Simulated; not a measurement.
# OSnBa3, r2SCAN: a self-consistent calculation at fixed positions

Program: an electronic-structure code (development build), plane waves with its own PAW datasets. The cell matches entry 1525465 of the Crystallography Open Database, at 0.973 times its volume per atom.

## Input

Lengths are in Å, energies in eV and positions fractional. Keys for the starting density, mixing and convergence are left out.

```yaml
crystal:
  lattice:
    - [5.3988139, 0.0, 0.0]
    - [0.0, 5.3988139, 0.0]
    - [0.0, 0.0, 5.3988139]
  atoms:
    - { symbol: O, position: [0.5, 0.5, 0.5] }
    - { symbol: Sn, position: [0.0, 0.0, 0.0] }
    - { symbol: Ba, position: [0.0, 0.5, 0.5] }
    - { symbol: Ba, position: [0.5, 0.0, 0.5] }
    - { symbol: Ba, position: [0.5, 0.5, 0.0] }
kpoints:
  mp_grid: { grid: [4, 4, 4], shift: [0.0, 0.0, 0.0] }
magnetization:
  spin_polarized: false
scf:
  occupations: { method: fermi_dirac, width: 0.0176 }
  lower_state_search: "off"
hamiltonian:
  pseudopotentials: { kind: paw }
  xc: r2scan
basis:
  ecutwfc: 500
```

## Result

- Free energy: -24506.0674 eV per cell, -4901.2135 eV per atom (its zero depends on the PAW datasets)
- Energy extrapolated to zero smearing: -24506.0669 eV per cell
- Valence electrons: 50
- k-points at the start of the run: 10
- Spin: not polarised

Electrons near each atom are the smooth valence density's integral over a sphere (radii in Å: O 0.95, Sn 1.40, Ba 1.40). The spheres may overlap, only waves up to 11 Å⁻¹ are summed, and the values aren't ionic charges.

| Atom | Electrons |
|---|---|
| O 1 | 5.66 |
| Sn 2 | 12.26 |
| Ba 3 | 7.40 |
| Ba 4 | 7.40 |
| Ba 5 | 7.40 |

Long-wave Fourier components of the smooth valence density, as its integral over the cell times exp(-iG·r), in electrons:

| h k l | d, Å | Re | Im |
|---|---|---|---|
| 0 0 1 | 5.399 | -0.62 | 0.00 |
| 0 1 0 | 5.399 | -0.62 | 0.00 |
| 1 0 0 | 5.399 | -0.62 | 0.00 |
| 0 1 1 | 3.817 | 10.2 | 0.00 |
| 0 1 -1 | 3.817 | 10.2 | 0.00 |
| 1 0 1 | 3.817 | 10.2 | 0.00 |
| 1 0 -1 | 3.817 | 10.2 | 0.00 |
| 1 1 0 | 3.817 | 10.2 | 0.00 |
| 1 -1 0 | 3.817 | 10.2 | 0.00 |
| 1 1 1 | 3.117 | 14.6 | 0.00 |
| 1 1 -1 | 3.117 | 14.6 | 0.00 |
| 1 -1 1 | 3.117 | 14.6 | 0.00 |
| 1 -1 -1 | 3.117 | 14.6 | 0.00 |
| 0 0 2 | 2.699 | 19.9 | 0.00 |

This state isn't known to be the ground state.
